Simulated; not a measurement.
# Ba2Pd2Y2H6, a composed functional: a self-consistent calculation at fixed positions

Program: an electronic-structure code (development build), plane waves with its own PAW datasets. The cell is a slab in vacuum. It was generated, and needn't be a real material.

## Input

Lengths are in Å, energies in eV and positions fractional. Keys for the starting density, mixing and convergence are left out.

```yaml
crystal:
  lattice:
    - [6.296428, 0.0, 0.0]
    - [3.260331, -8.441285, 0.0]
    - [0.0, 0.0, 19.73829057]
  atoms:
    - { symbol: Ba, position: [0.830696, 0.033808, 0.54433932] }
    - { symbol: Ba, position: [0.556416, 0.591956, 0.56936494] }
    - { symbol: Pd, position: [0.422173, 0.882088, 0.46372654] }
    - { symbol: Pd, position: [0.694121, 0.320126, 0.43356269] }
    - { symbol: "Y", position: [0.203336, 0.303414, 0.55387432] }
    - { symbol: "Y", position: [0.073787, 0.611623, 0.45073384] }
    - { symbol: H, position: [0.202914, 0.803555, 0.4328645] }
    - { symbol: H, position: [0.418323, 0.395516, 0.47115819] }
    - { symbol: H, position: [0.331931, 0.034241, 0.5443732] }
    - { symbol: H, position: [0.924414, 0.393547, 0.46465306] }
    - { symbol: H, position: [0.731681, 0.819583, 0.43063506] }
    - { symbol: H, position: [0.063609, 0.582388, 0.56520216] }
kpoints:
  mp_grid: { grid: [3, 2, 1], shift: [0.0, 0.0, 0.0] }
magnetization:
  spin_polarized: false
scf:
  occupations: { method: fermi_dirac }
  lower_state_search: "off"
hamiltonian:
  pseudopotentials: { kind: paw }
  xc: { exchange: pbe, correlation: lyp }
efield:
  axis: 3
  dipole_correction: true
  amplitude: 0.135
basis:
  ecutwfc: 420
```

## Result

- Free energy: -33619.2336 eV per cell, -2801.6028 eV per atom (its zero depends on the PAW datasets)
- Energy extrapolated to zero smearing: -33619.0956 eV per cell
- Valence electrons: 84
- k-points at the start of the run: 4
- Spin: not polarised

Electrons near each atom are the smooth valence density's integral over a sphere (radii in Å: Ba 1.40, Pd 1.40, Y 1.40, H 0.66). The spheres may overlap, only waves up to 11 Å⁻¹ are summed, and the values aren't ionic charges.

| Atom | Electrons |
|---|---|
| Ba 1 | 7.30 |
| Ba 2 | 7.32 |
| Pd 3 | 17.11 |
| Pd 4 | 17.14 |
| Y 5 | 8.78 |
| Y 6 | 8.76 |
| H 7 | 0.65 |
| H 8 | 0.66 |
| H 9 | 0.62 |
| H 10 | 0.63 |
| H 11 | 0.62 |
| H 12 | 0.63 |

Long-wave Fourier components of the smooth valence density, as its integral over the cell times exp(-iG·r), in electrons:

| h k l | d, Å | Re | Im |
|---|---|---|---|
| 0 0 1 | 19.738 | -77.7 | -4.92 |
| 0 0 2 | 9.869 | 60.9 | 9.71 |
| 0 1 0 | 8.441 | -4.77 | -3.28 |
| 0 1 1 | 7.761 | 3.88 | 2.76 |
| 0 1 -1 | 7.761 | 3.17 | 2.12 |
| 0 0 3 | 6.579 | -38.4 | -13.8 |
| 0 1 2 | 6.415 | -1.33 | -0.96 |
| 0 1 -2 | 6.415 | 0.73 | 0.48 |
| 1 1 0 | 5.925 | 6.37 | -8.42 |
| 1 0 0 | 5.873 | -12.2 | 2.95 |
| 1 1 1 | 5.675 | -6.14 | 3.55 |
| 1 1 -1 | 5.675 | -4.24 | 12.4 |
| 1 0 1 | 5.630 | 15.0 | 0.32 |
| 1 0 -1 | 5.630 | 7.70 | -4.33 |

This state isn't known to be the ground state.
